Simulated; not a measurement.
# Nd2Sb4Cu2, r2SCAN: a self-consistent calculation at fixed positions

Program: an electronic-structure code (development build), plane waves with its own PAW datasets. The cell is a known structure type with other elements put in, at an estimated volume. It was generated, and needn't be a real material.

## Input

Lengths are in Å, energies in eV and positions fractional. Keys for the starting density, mixing and convergence are left out.

```yaml
crystal:
  lattice:
    - [4.228376, 0.0, 0.0]
    - [0.0, 4.228376, 0.0]
    - [0.0, 0.0, 10.363268]
  atoms:
    - { symbol: Nd, position: [0.25, 0.25, 0.2651] }
    - { symbol: Nd, position: [0.75, 0.75, 0.7349] }
    - { symbol: Sb, position: [0.25, 0.25, 0.8148] }
    - { symbol: Sb, position: [0.75, 0.75, 0.1852] }
    - { symbol: Cu, position: [0.75, 0.25, 0.0] }
    - { symbol: Cu, position: [0.25, 0.75, 0.0] }
    - { symbol: Sb, position: [0.75, 0.25, 0.5] }
    - { symbol: Sb, position: [0.25, 0.75, 0.5] }
kpoints:
  mp_grid: { grid: [4, 4, 2], shift: [0.5, 0.5, 0.5] }
magnetization:
  spin_polarized: false
scf:
  occupations: { method: fermi_dirac }
  lower_state_search: standard
hamiltonian:
  pseudopotentials: { kind: paw }
  xc: r2scan
basis:
  ecutwfc: 500
```

## Result

- Free energy: -53949.1977 eV per cell, -6743.6497 eV per atom (its zero depends on the PAW datasets)
- Energy extrapolated to zero smearing: -53948.8680 eV per cell
- Valence electrons: 126
- k-points at the start of the run: 16 (the crystal's symmetry wasn't imposed)
- Spin: not polarised

Electrons near each atom are the smooth valence density's integral over a sphere (radii in Å: Nd 1.40, Sb 1.40, Cu 1.40). The spheres may overlap, only waves up to 11 Å⁻¹ are summed, and the values aren't ionic charges.

| Atom | Electrons |
|---|---|
| Nd 1 | 11.58 |
| Nd 2 | 11.58 |
| Sb 3 | 13.21 |
| Sb 4 | 13.21 |
| Cu 5 | 18.31 |
| Cu 6 | 18.32 |
| Sb 7 | 13.22 |
| Sb 8 | 13.21 |

Long-wave Fourier components of the smooth valence density, as its integral over the cell times exp(-iG·r), in electrons:

| h k l | d, Å | Re | Im |
|---|---|---|---|
| 0 0 1 | 10.363 | 17.4 | 0.00 |
| 0 0 2 | 5.182 | 21.5 | 0.00 |
| 0 1 1 | 3.915 | 2.63 | 0.00 |
| 0 1 -1 | 3.915 | -2.63 | 0.00 |
| 1 0 1 | 3.915 | 2.63 | 0.00 |
| 1 0 -1 | 3.915 | -2.63 | 0.00 |
| 0 0 3 | 3.454 | -3.09 | 0.00 |
| 0 1 2 | 3.276 | 16.7 | 0.00 |
| 0 1 -2 | 3.276 | -16.7 | 0.00 |
| 1 0 2 | 3.276 | 16.7 | 0.00 |
| 1 0 -2 | 3.276 | -16.7 | 0.00 |
| 1 1 0 | 2.990 | 16.3 | 0.00 |
| 1 -1 0 | 2.990 | -16.3 | 0.00 |
| 1 1 1 | 2.873 | 5.84 | 0.00 |

This state isn't known to be the ground state.
